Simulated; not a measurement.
# AgHf2Tl, a composed functional: a self-consistent calculation at fixed positions

Program: an electronic-structure code (development build), plane waves with its own PAW datasets. The cell is a known structure type with other elements put in, at an estimated volume. It was generated, and needn't be a real material.

## Input

Lengths are in Å, energies in eV and positions fractional. Keys for the starting density, mixing and convergence are left out.

```yaml
crystal:
  lattice:
    - [1.113681, -3.845856, 0.0]
    - [1.113681, -1.761678, -3.41864]
    - [7.19722, 0.0, 0.0]
  atoms:
    - { symbol: Ag, position: [0.5, 0.5, 0.5] }
    - { symbol: Hf, position: [0.75, 0.75, 0.75] }
    - { symbol: Hf, position: [0.25, 0.25, 0.25] }
    - { symbol: Tl, position: [0.0, 0.0, 0.0] }
kpoints:
  mp_grid: { grid: [3, 3, 2], shift: [0, 0, 0] }
magnetization:
  spin_polarized: false
scf:
  occupations: { method: cold, width: 0.0263 }
hamiltonian:
  pseudopotentials: { kind: paw }
  xc:
    exchange: pbe
    correlation: pbe
    exx: { coeff: 0.323, omega: 0.281 }
basis:
  ecutwfc: 420
```

## Result

The hybrid ran on the mesh above. Its free energy and density were then corrected to a 5×5×3 mesh, by adding the change that a PBE run showed between the two meshes.

- Free energy: -50484.4991 eV per cell, -12621.1248 eV per atom (its zero depends on the PAW datasets)
- Valence electrons: 84
- k-points at the start of the run: 8
- Spin: not polarised

Electrons near each atom are the smooth valence density's integral over a sphere (radii in Å: Ag 1.40, Hf 1.40, Tl 1.40). The spheres may overlap, only waves up to 11 Å⁻¹ are summed, and the values aren't ionic charges.

| Atom | Electrons |
|---|---|
| Ag 1 | 18.30 |
| Hf 2 | 23.70 |
| Hf 3 | 23.70 |
| Tl 4 | 11.72 |

Long-wave Fourier components of the smooth valence density, as its integral over the cell times exp(-iG·r), in electrons:

| h k l | d, Å | Re | Im |
|---|---|---|---|
| 0 0 1 | 6.816 | -6.04 | 0.00 |
| 0 1 0 | 3.419 | -5.86 | 0.00 |
| 1 0 0 | 3.419 | -5.86 | 0.00 |
| 1 1 1 | 3.419 | -5.84 | 0.00 |
| 0 0 2 | 3.408 | -15.6 | 0.00 |
| 0 1 1 | 3.284 | -15.4 | 0.00 |
| 1 0 1 | 3.284 | -15.4 | 0.00 |
| 1 1 0 | 3.284 | -15.4 | 0.00 |
| 1 1 2 | 2.870 | 52.1 | 0.00 |
| 0 1 -1 | 2.870 | 52.1 | 0.00 |
| 1 0 -1 | 2.870 | 52.1 | 0.00 |
| 0 1 2 | 2.645 | -5.52 | 0.00 |
| 1 0 2 | 2.645 | -5.52 | 0.00 |
| 1 1 -1 | 2.645 | -5.48 | 0.00 |

This state isn't known to be the ground state.
